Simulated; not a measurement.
# O6Ge2Ca2, PBE: a self-consistent calculation at fixed positions

Program: an electronic-structure code (development build), plane waves with its own PAW datasets. The cell is a known structure type with other elements put in, then strained and with its atoms displaced. It was generated, and needn't be a real material.

## Input

Lengths are in Å, energies in eV and positions fractional. Keys for the starting density, mixing and convergence are left out.

```yaml
crystal:
  lattice:
    - [5.134039, 0.068258, -0.133447]
    - [0.120253, 8.868151, -0.078078]
    - [-0.081826, -0.027175, 3.201873]
  atoms:
    - { symbol: O, position: [0.287196, 0.073191, 0.453937] }
    - { symbol: O, position: [0.716802, 0.911342, 0.522872] }
    - { symbol: O, position: [0.295938, 0.408385, 0.479217] }
    - { symbol: O, position: [0.714201, 0.583823, 0.47231] }
    - { symbol: Ge, position: [0.092037, 0.253206, 0.49736] }
    - { symbol: Ge, position: [0.938368, 0.741372, 0.500953] }
    - { symbol: O, position: [0.874274, 0.251774, 0.994191] }
    - { symbol: O, position: [0.130196, 0.771866, 0.012866] }
    - { symbol: Ca, position: [0.493869, 0.000118, 0.974555] }
    - { symbol: Ca, position: [0.498799, 0.495339, 0.001607] }
kpoints:
  mp_grid: { grid: [4, 2, 6], shift: [0.5, 0.5, 0.0] }
magnetization:
  spin_polarized: false
scf:
  occupations: { method: fermi_dirac }
  lower_state_search: "off"
hamiltonian:
  pseudopotentials: { kind: paw }
  xc: pbe
basis:
  ecutwfc: 420
```

## Result

- Free energy: -15632.7452 eV per cell, -1563.2745 eV per atom (its zero depends on the PAW datasets)
- Energy extrapolated to zero smearing: -15632.7450 eV per cell
- Valence electrons: 84
- k-points at the start of the run: 24
- Spin: not polarised

Electrons near each atom are the smooth valence density's integral over a sphere (radii in Å: O 0.95, Ge 1.40, Ca 1.40). The spheres may overlap, only waves up to 11 Å⁻¹ are summed, and the values aren't ionic charges.

| Atom | Electrons |
|---|---|
| O 1 | 5.75 |
| O 2 | 5.73 |
| O 3 | 5.80 |
| O 4 | 5.74 |
| Ge 5 | 13.88 |
| Ge 6 | 13.82 |
| O 7 | 5.61 |
| O 8 | 5.64 |
| Ca 9 | 9.18 |
| Ca 10 | 9.09 |

Long-wave Fourier components of the smooth valence density, as its integral over the cell times exp(-iG·r), in electrons:

| h k l | d, Å | Re | Im |
|---|---|---|---|
| 0 1 0 | 8.865 | 0.10 | -0.07 |
| 1 0 0 | 5.128 | 7.46 | -2.24 |
| 1 1 0 | 4.490 | -13.5 | -0.12 |
| 0 2 0 | 4.432 | -7.44 | 2.06 |
| 1 -1 0 | 4.389 | 13.4 | -2.54 |
| 1 2 0 | 3.398 | -37.1 | 0.70 |
| 1 -2 0 | 3.311 | -40.1 | 1.46 |
| 0 0 1 | 3.198 | -16.9 | -1.54 |
| 0 1 -1 | 3.024 | 1.67 | -1.93 |
| 0 1 1 | 2.993 | 0.60 | 1.04 |
| 0 3 0 | 2.955 | 1.66 | 0.01 |
| 1 0 -1 | 2.778 | -14.5 | 1.54 |
| 1 1 -1 | 2.673 | 24.5 | -0.99 |
| 1 0 1 | 2.653 | -18.1 | 0.51 |

This state isn't known to be the ground state.
